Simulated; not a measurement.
# Sn2Rb4Au7, a composed functional: a self-consistent calculation at fixed positions

Program: an electronic-structure code (development build), plane waves with its own PAW datasets. The cell is a known structure type with other elements put in, at an estimated volume, with no exact symmetry. It was generated, and needn't be a real material.

## Input

Lengths are in Å, energies in eV and positions fractional. Keys for the starting density, mixing and convergence are left out.

```yaml
crystal:
  lattice:
    - [6.9240292, -0.01593545, -0.01651572]
    - [-3.47581555, 5.99168743, 0.01575536]
    - [-3.49016325, 2.01488373, 9.78844899]
  atoms:
    - { symbol: Sn, position: [0.478415, 0.558475, 0.350192] }
    - { symbol: Sn, position: [0.563051, 0.476423, 0.652042] }
    - { symbol: Rb, position: [0.827234, 0.1886, 0.451142] }
    - { symbol: Rb, position: [0.195262, 0.798015, 0.561245] }
    - { symbol: Au, position: [0.026574, 0.984067, 0.015023] }
    - { symbol: Au, position: [0.818201, 0.206531, 0.778299] }
    - { symbol: Au, position: [0.800644, 0.820105, 0.766017] }
    - { symbol: Au, position: [0.201717, 0.220139, 0.753329] }
    - { symbol: Au, position: [0.18937, 0.765322, 0.234106] }
    - { symbol: Au, position: [0.822464, 0.793198, 0.22409] }
    - { symbol: Au, position: [0.200838, 0.205246, 0.224317] }
    - { symbol: Rb, position: [0.664209, 0.287824, 0.065603] }
    - { symbol: Rb, position: [0.31686, 0.681577, 0.943708] }
kpoints:
  mp_grid: { grid: [3, 3, 2], shift: [0.5, 0.5, 0.5] }
magnetization:
  spin_polarized: false
scf:
  occupations: { method: fermi_dirac }
  lower_state_search: "off"
hamiltonian:
  pseudopotentials: { kind: paw }
  xc: { exchange: { slater: 0.77, rpbe: 0.23 }, correlation: lda }
basis:
  ecutwfc: 420
```

## Result

- Free energy: -115361.0796 eV per cell, -8873.9292 eV per atom (its zero depends on the PAW datasets)
- Energy extrapolated to zero smearing: -115361.0199 eV per cell
- Valence electrons: 197
- k-points at the start of the run: 9
- Spin: not polarised

Electrons near each atom are the smooth valence density's integral over a sphere (radii in Å: Sn 1.40, Rb 1.40, Au 1.40). The spheres may overlap, only waves up to 11 Å⁻¹ are summed, and the values aren't ionic charges.

| Atom | Electrons |
|---|---|
| Sn 1 | 12.33 |
| Sn 2 | 12.38 |
| Rb 3 | 7.45 |
| Rb 4 | 7.44 |
| Au 5 | 17.93 |
| Au 6 | 17.84 |
| Au 7 | 17.92 |
| Au 8 | 17.89 |
| Au 9 | 17.92 |
| Au 10 | 17.96 |
| Au 11 | 17.86 |
| Rb 12 | 7.44 |
| Rb 13 | 7.44 |

Long-wave Fourier components of the smooth valence density, as its integral over the cell times exp(-iG·r), in electrons:

| h k l | d, Å | Re | Im |
|---|---|---|---|
| 0 0 1 | 9.778 | 15.5 | -1.26 |
| 1 -1 -1 | 5.889 | 24.1 | -4.63 |
| 0 1 0 | 5.860 | 19.1 | 3.19 |
| 1 0 0 | 5.857 | 28.4 | -1.87 |
| 1 -1 0 | 5.547 | 54.8 | 1.14 |
| 0 1 1 | 5.545 | 52.9 | 1.37 |
| 1 0 -1 | 5.544 | 49.6 | -0.41 |
| 0 0 2 | 4.889 | -63.9 | -8.02 |
| 1 -1 -2 | 4.658 | -10.5 | 2.51 |
| 0 1 -1 | 4.630 | -4.83 | -1.46 |
| 1 0 1 | 4.628 | -4.33 | -4.16 |
| 0 1 2 | 4.194 | -0.09 | -1.97 |
| 1 0 -2 | 4.194 | -5.15 | 2.25 |
| 1 -1 1 | 4.185 | -6.90 | -2.92 |

This state isn't known to be the ground state.
